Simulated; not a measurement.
# O6PtNa2H6, r2SCAN: a self-consistent calculation at fixed positions

Program: an electronic-structure code (development build), plane waves with its own PAW datasets. The cell is strained, with displaced atoms. It was generated, and needn't be a real material.

## Input

Lengths are in Å, energies in eV and positions fractional. Keys for the starting density, mixing and convergence are left out.

```yaml
crystal:
  lattice:
    - [2.877354, 5.076241, 0.002964]
    - [-2.894238, 5.085989, -0.038829]
    - [0.03408, -0.016886, 4.735769]
  atoms:
    - { symbol: O, position: [0.295244, 0.728781, 0.255426] }
    - { symbol: O, position: [0.978441, 0.297279, 0.253733] }
    - { symbol: O, position: [0.722492, 0.981199, 0.255964] }
    - { symbol: O, position: [0.699394, 0.269527, 0.746353] }
    - { symbol: O, position: [0.024822, 0.700977, 0.745526] }
    - { symbol: O, position: [0.274418, 0.024094, 0.744785] }
    - { symbol: Pt, position: [0.000367, 0.004559, 0.995983] }
    - { symbol: Na, position: [0.335927, 0.331217, 0.995258] }
    - { symbol: Na, position: [0.664106, 0.667641, 0.998389] }
    - { symbol: H, position: [0.350208, 0.798629, 0.406728] }
    - { symbol: H, position: [0.854293, 0.347254, 0.404541] }
    - { symbol: H, position: [0.806995, 0.849338, 0.408355] }
    - { symbol: H, position: [0.655867, 0.194591, 0.593184] }
    - { symbol: H, position: [0.152996, 0.648472, 0.594502] }
    - { symbol: H, position: [0.199126, 0.145277, 0.59592] }
kpoints:
  mp_grid: { grid: [4, 4, 4], shift: [0.5, 0.5, 0.0] }
magnetization:
  spin_polarized: false
scf:
  occupations: { method: fermi_dirac }
  lower_state_search: "off"
hamiltonian:
  pseudopotentials: { kind: paw }
  xc: r2scan
basis:
  ecutwfc: 500
```

## Result

- Free energy: -19022.8164 eV per cell, -1268.1878 eV per atom (its zero depends on the PAW datasets)
- Energy extrapolated to zero smearing: -19022.8164 eV per cell
- Valence electrons: 78
- k-points at the start of the run: 32
- Spin: not polarised

Electrons near each atom are the smooth valence density's integral over a sphere (radii in Å: O 0.95, Pt 1.40, Na 1.40, H 0.66). The spheres may overlap, only waves up to 11 Å⁻¹ are summed, and the values aren't ionic charges.

| Atom | Electrons |
|---|---|
| O 1 | 5.86 |
| O 2 | 5.88 |
| O 3 | 5.82 |
| O 4 | 5.89 |
| O 5 | 5.86 |
| O 6 | 5.89 |
| Pt 7 | 17.18 |
| Na 8 | 8.42 |
| Na 9 | 8.38 |
| H 10 | 1.10 |
| H 11 | 1.11 |
| H 12 | 1.00 |
| H 13 | 1.13 |
| H 14 | 1.08 |
| H 15 | 1.13 |

Long-wave Fourier components of the smooth valence density, as its integral over the cell times exp(-iG·r), in electrons:

| h k l | d, Å | Re | Im |
|---|---|---|---|
| 1 1 0 | 5.081 | 13.3 | -0.19 |
| 0 1 0 | 5.025 | 13.6 | -0.64 |
| 1 0 0 | 5.011 | 12.9 | -0.23 |
| 0 0 1 | 4.735 | 25.2 | 0.67 |
| 1 1 -1 | 3.476 | 7.16 | -0.55 |
| 0 1 -1 | 3.474 | 1.93 | -0.63 |
| 1 0 1 | 3.457 | 6.60 | 0.08 |
| 1 1 1 | 3.452 | 1.65 | -0.34 |
| 1 0 -1 | 3.426 | 1.64 | -0.05 |
| 0 1 1 | 3.419 | 6.67 | -0.28 |
| 1 2 0 | 2.925 | 11.2 | -0.44 |
| 2 1 0 | 2.917 | 10.4 | -0.47 |
| 1 -1 0 | 2.886 | 10.3 | 0.21 |
| 2 2 0 | 2.541 | -5.25 | -0.09 |

This state isn't known to be the ground state.
